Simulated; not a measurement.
# O8Re2Bi2Si, r2SCAN: a self-consistent calculation at fixed positions

Program: an electronic-structure code (development build), plane waves with its own PAW datasets. The cell is a crystal's, with a point defect. It was generated, and needn't be a real material.

## Input

Lengths are in Å, energies in eV and positions fractional. Keys for the starting density, mixing and convergence are left out.

```yaml
crystal:
  lattice:
    - [3.919381, 0.058427, 0.006487]
    - [1.8462, -8.062519, -0.237525]
    - [-0.009352, -0.178679, -5.626244]
  atoms:
    - { symbol: O, position: [0.20391, 0.626311, 0.52214] }
    - { symbol: O, position: [0.811836, 0.380474, 0.015097] }
    - { symbol: O, position: [0.79837, 0.381583, 0.498702] }
    - { symbol: O, position: [0.21125, 0.607516, 0.002] }
    - { symbol: Re, position: [0.098531, 0.826884, 0.755472] }
    - { symbol: Re, position: [0.933514, 0.169293, 0.232337] }
    - { symbol: Bi, position: [0.316757, 0.387203, 0.734901] }
    - { symbol: Bi, position: [0.705538, 0.615868, 0.247563] }
    - { symbol: O, position: [0.590962, 0.82268, 0.747213] }
    - { symbol: O, position: [0.405217, 0.17778, 0.250665] }
    - { symbol: O, position: [0.001791, 0.997005, 0.002933] }
    - { symbol: O, position: [0.011221, 0.005939, 0.485407] }
    - { symbol: Si, position: [0.562781, 0.970574, 0.040605] }
kpoints:
  mp_grid: { grid: [5, 3, 3], shift: [0.5, 0.0, 0.0] }
magnetization:
  spin_polarized: false
scf:
  occupations: { method: gaussian, width: 0.0381 }
  lower_state_search: "off"
hamiltonian:
  pseudopotentials: { kind: paw }
  xc: r2scan
basis:
  ecutwfc: 500
```

## Result

- Free energy: -51764.1867 eV per cell, -3981.8605 eV per atom (its zero depends on the PAW datasets)
- Energy extrapolated to zero smearing: -51764.1857 eV per cell
- Valence electrons: 112
- k-points at the start of the run: 23
- Spin: not polarised

Electrons near each atom are the smooth valence density's integral over a sphere (radii in Å: O 0.95, Re 1.40, Bi 1.40, Si 1.40). The spheres may overlap, only waves up to 11 Å⁻¹ are summed, and the values aren't ionic charges.

| Atom | Electrons |
|---|---|
| O 1 | 5.67 |
| O 2 | 5.68 |
| O 3 | 5.66 |
| O 4 | 5.65 |
| Re 5 | 13.98 |
| Re 6 | 14.29 |
| Bi 7 | 12.60 |
| Bi 8 | 12.58 |
| O 9 | 5.78 |
| O 10 | 5.79 |
| O 11 | 5.90 |
| O 12 | 5.71 |
| Si 13 | 3.84 |

Long-wave Fourier components of the smooth valence density, as its integral over the cell times exp(-iG·r), in electrons:

| h k l | d, Å | Re | Im |
|---|---|---|---|
| 0 1 0 | 8.077 | -4.55 | 0.76 |
| 0 0 1 | 5.618 | 3.24 | -1.17 |
| 0 1 1 | 4.751 | -12.6 | -1.28 |
| 0 1 -1 | 4.485 | 18.3 | 1.72 |
| 0 2 0 | 4.039 | -1.31 | 0.40 |
| 1 0 0 | 3.833 | 16.8 | -1.37 |
| 1 1 0 | 3.783 | 18.0 | -1.51 |
| 0 2 1 | 3.379 | -37.2 | -1.45 |
| 1 -1 0 | 3.213 | 7.49 | 0.28 |
| 1 0 -1 | 3.191 | -19.4 | 3.51 |
| 0 2 -1 | 3.188 | 38.1 | 0.45 |
| 1 1 1 | 3.156 | -20.9 | 1.67 |
| 1 0 1 | 3.142 | 20.4 | -0.64 |
| 1 2 0 | 3.126 | 5.04 | -1.30 |

This state isn't known to be the ground state.
